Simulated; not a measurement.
# Ag2Se4Fe2, PBE +U with spin-orbit coupling: a self-consistent calculation at fixed positions

Program: an electronic-structure code (development build), plane waves with its own PAW datasets. The cell is a known structure type with other elements put in, then strained and with its atoms displaced. It was generated, and needn't be a real material.

## Input

Lengths are in Å, energies in eV and positions fractional. Keys for the starting density, mixing and convergence are left out.

```yaml
crystal:
  lattice:
    - [-0.001824, 5.853068, -0.007525]
    - [5.852036, -0.001824, -0.000955]
    - [2.925975, 2.932469, -5.325011]
  atoms:
    - { symbol: Ag, position: [0.013878, 0.980096, 0.984164] }
    - { symbol: Ag, position: [0.742743, 0.218465, 0.505851] }
    - { symbol: Se, position: [0.365025, 0.423547, 0.78936] }
    - { symbol: Se, position: [0.582544, 0.154207, 0.241568] }
    - { symbol: Se, position: [0.871746, 0.838341, 0.751035] }
    - { symbol: Se, position: [0.173981, 0.64428, 0.228602] }
    - { symbol: Fe, position: [0.516166, 0.509607, 0.990728], spin: 4, spin_axis: [0.4337, 0.43466, -0.78929] }
    - { symbol: Fe, position: [0.221138, 0.740066, 0.509937], spin: -4, spin_axis: [0.4337, 0.43466, -0.78929] }
kpoints:
  mp_grid: { grid: [4, 4, 4], shift: [0.5, 0.0, 0.0] }
magnetization:
  noncollinear: true
  spin_orbit: true
scf:
  occupations: { method: gaussian, width: 0.1588 }
hamiltonian:
  pseudopotentials: { kind: paw_fr }
  xc: pbe
  hubbard:
    projectors: all-electron-ortho-atomic
    sites: [{ species: Fe, l: d, u_eff: 4.17 }]
basis:
  ecutwfc: 420
```

## Result

- Free energy: -46019.8520 eV per cell, -5752.4815 eV per atom (its zero depends on the PAW datasets)
- Energy extrapolated to zero smearing: -46019.8514 eV per cell
- Valence electrons: 134
- k-points at the start of the run: 64
- Spin: spinor wavefunctions
- Total spin moment of the cell: about (0.0, 0.0, 0.0) μB

Electrons near each atom are the smooth valence density's integral over a sphere (radii in Å: Ag 1.40, Se 1.40, Fe 1.40). The spheres may overlap, only waves up to 11 Å⁻¹ are summed, and the values aren't ionic charges. The spin moments are the program's own, under a smooth weight round each atom that overlaps its neighbours', so an atom can show some of a neighbour's spin and they needn't add up to the total.

| Atom | Electrons | Spin moment (x, y, z), μB |
|---|---|---|
| Ag 1 | 18.09 | 0.01, 0.00, 0.00 |
| Ag 2 | 18.05 | 0.01, 0.00, 0.00 |
| Se 3 | 15.26 | 0.07, 0.04, 0.02 |
| Se 4 | 15.22 | 0.04, 0.03, 0.01 |
| Se 5 | 15.42 | 0.00, 0.00, 0.00 |
| Se 6 | 15.24 | 0.00, 0.00, 0.00 |
| Fe 7 | 16.05 | 2.61, 1.66, 0.63 |
| Fe 8 | 15.45 | -2.73, -1.73, -0.67 |

Eigenvalues of the Hubbard occupation matrices (spin and orbital together):

- Fe 7 3d: 0.13 0.16 0.39 0.41 0.45 0.97 0.98 0.98 0.99 0.99
- Fe 8 3d: 0.07 0.10 0.31 0.38 0.55 0.98 0.99 0.99 0.99 1.00

Long-wave Fourier components of the smooth valence density, as its integral over the cell times exp(-iG·r), in electrons:

| h k l | d, Å | Re | Im |
|---|---|---|---|
| 0 0 1 | 5.321 | 6.08 | 3.62 |
| 1 0 1 | 5.134 | -6.33 | 0.92 |
| 0 1 1 | 5.128 | -10.5 | 1.22 |
| 0 1 0 | 5.127 | -1.08 | 5.60 |
| 1 0 0 | 5.123 | -1.10 | -3.23 |
| 1 -1 0 | 4.140 | 0.31 | -4.26 |
| 1 1 1 | 4.137 | 1.59 | -3.77 |
| 1 -1 1 | 3.270 | 46.2 | 40.9 |
| 1 1 2 | 3.269 | 45.0 | -35.9 |
| 1 -1 -1 | 3.265 | 54.4 | -46.7 |
| 1 1 0 | 3.263 | 53.1 | 48.8 |
| 1 0 2 | 3.037 | 7.52 | 2.33 |
| 0 1 2 | 3.034 | 9.77 | -5.55 |
| 0 1 -1 | 3.033 | 1.88 | 5.45 |

This state isn't known to be the ground state.
